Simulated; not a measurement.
# Yb3Tl3Ti4Re2B4, a composed functional: a self-consistent calculation at fixed positions

Program: an electronic-structure code (development build), plane waves with its own PAW datasets. The cell is a stack of two films. It was generated, and needn't be a real material.

## Input

Lengths are in Å, energies in eV and positions fractional. Keys for the starting density, mixing and convergence are left out.

```yaml
crystal:
  lattice:
    - [3.547184, -0.021923, -0.018069]
    - [0.035341, -5.667412, 0.017378]
    - [-0.076199, -0.045459, 14.825477]
  atoms:
    - { symbol: Yb, position: [0.361789, 0.147033, 0.097956] }
    - { symbol: Yb, position: [0.383445, 0.60029, 0.275961] }
    - { symbol: Yb, position: [0.340737, 0.147835, 0.467811] }
    - { symbol: Tl, position: [0.870125, 0.642375, 0.094895] }
    - { symbol: Tl, position: [0.909429, 0.100144, 0.286519] }
    - { symbol: Tl, position: [0.839819, 0.642358, 0.488573] }
    - { symbol: Ti, position: [0.408357, 0.045945, 0.891757] }
    - { symbol: Ti, position: [0.418369, 0.526543, 0.941202] }
    - { symbol: Ti, position: [0.429719, 0.691212, 0.755413] }
    - { symbol: Ti, position: [0.398146, 0.218767, 0.705984] }
    - { symbol: Re, position: [0.926079, 0.36744, 0.836476] }
    - { symbol: Re, position: [0.950108, 0.891177, 0.632173] }
    - { symbol: B, position: [0.967425, 0.224713, 0.593663] }
    - { symbol: B, position: [0.904497, 0.778951, 0.876236] }
    - { symbol: B, position: [0.933772, 0.47285, 0.678052] }
    - { symbol: B, position: [0.93142, 0.952006, 0.785379] }
kpoints:
  mp_grid: { grid: [5, 3, 2], shift: [0.5, 0.5, 0.5] }
magnetization:
  spin_polarized: false
scf:
  occupations: { method: fermi_dirac, width: 0.0129 }
  lower_state_search: "off"
hamiltonian:
  pseudopotentials: { kind: paw }
  xc: { exchange: { b88: 0.26, rpw86: 0.74 }, correlation: lyp }
basis:
  ecutwfc: 420
```

## Result

- Free energy: -108578.8915 eV per cell, -6786.1807 eV per atom (its zero depends on the PAW datasets)
- Energy extrapolated to zero smearing: -108578.8873 eV per cell
- Valence electrons: 201
- k-points at the start of the run: 15
- Spin: not polarised

Electrons near each atom are the smooth valence density's integral over a sphere (radii in Å: Yb 1.40, Tl 1.40, Ti 1.40, Re 1.40, B 1.15). The spheres may overlap, only waves up to 11 Å⁻¹ are summed, and the values aren't ionic charges.

| Atom | Electrons |
|---|---|
| Yb 1 | 22.08 |
| Yb 2 | 22.05 |
| Yb 3 | 22.14 |
| Tl 4 | 11.45 |
| Tl 5 | 11.43 |
| Tl 6 | 11.46 |
| Ti 7 | 11.17 |
| Ti 8 | 11.16 |
| Ti 9 | 11.20 |
| Ti 10 | 11.24 |
| Re 11 | 13.90 |
| Re 12 | 13.88 |
| B 13 | 3.18 |
| B 14 | 3.07 |
| B 15 | 2.93 |
| B 16 | 3.18 |

Long-wave Fourier components of the smooth valence density, as its integral over the cell times exp(-iG·r), in electrons:

| h k l | d, Å | Re | Im |
|---|---|---|---|
| 0 0 1 | 14.825 | 1.27 | 5.23 |
| 0 0 2 | 7.412 | -8.22 | 1.75 |
| 0 1 0 | 5.667 | 3.65 | -13.7 |
| 0 1 1 | 5.304 | -10.6 | 1.29 |
| 0 1 -1 | 5.282 | -12.6 | -6.79 |
| 0 0 3 | 4.942 | -15.0 | -6.64 |
| 0 1 2 | 4.516 | 16.0 | -28.8 |
| 0 1 -2 | 4.489 | 12.0 | 1.16 |
| 0 1 3 | 3.736 | -24.1 | 2.21 |
| 0 1 -3 | 3.713 | 15.1 | 27.8 |
| 0 0 4 | 3.706 | 7.18 | -8.35 |
| 1 0 0 | 3.547 | -21.6 | -30.5 |
| 1 0 -1 | 3.458 | -1.83 | -12.8 |
| 1 0 1 | 3.442 | -22.0 | 7.08 |

This state isn't known to be the ground state.
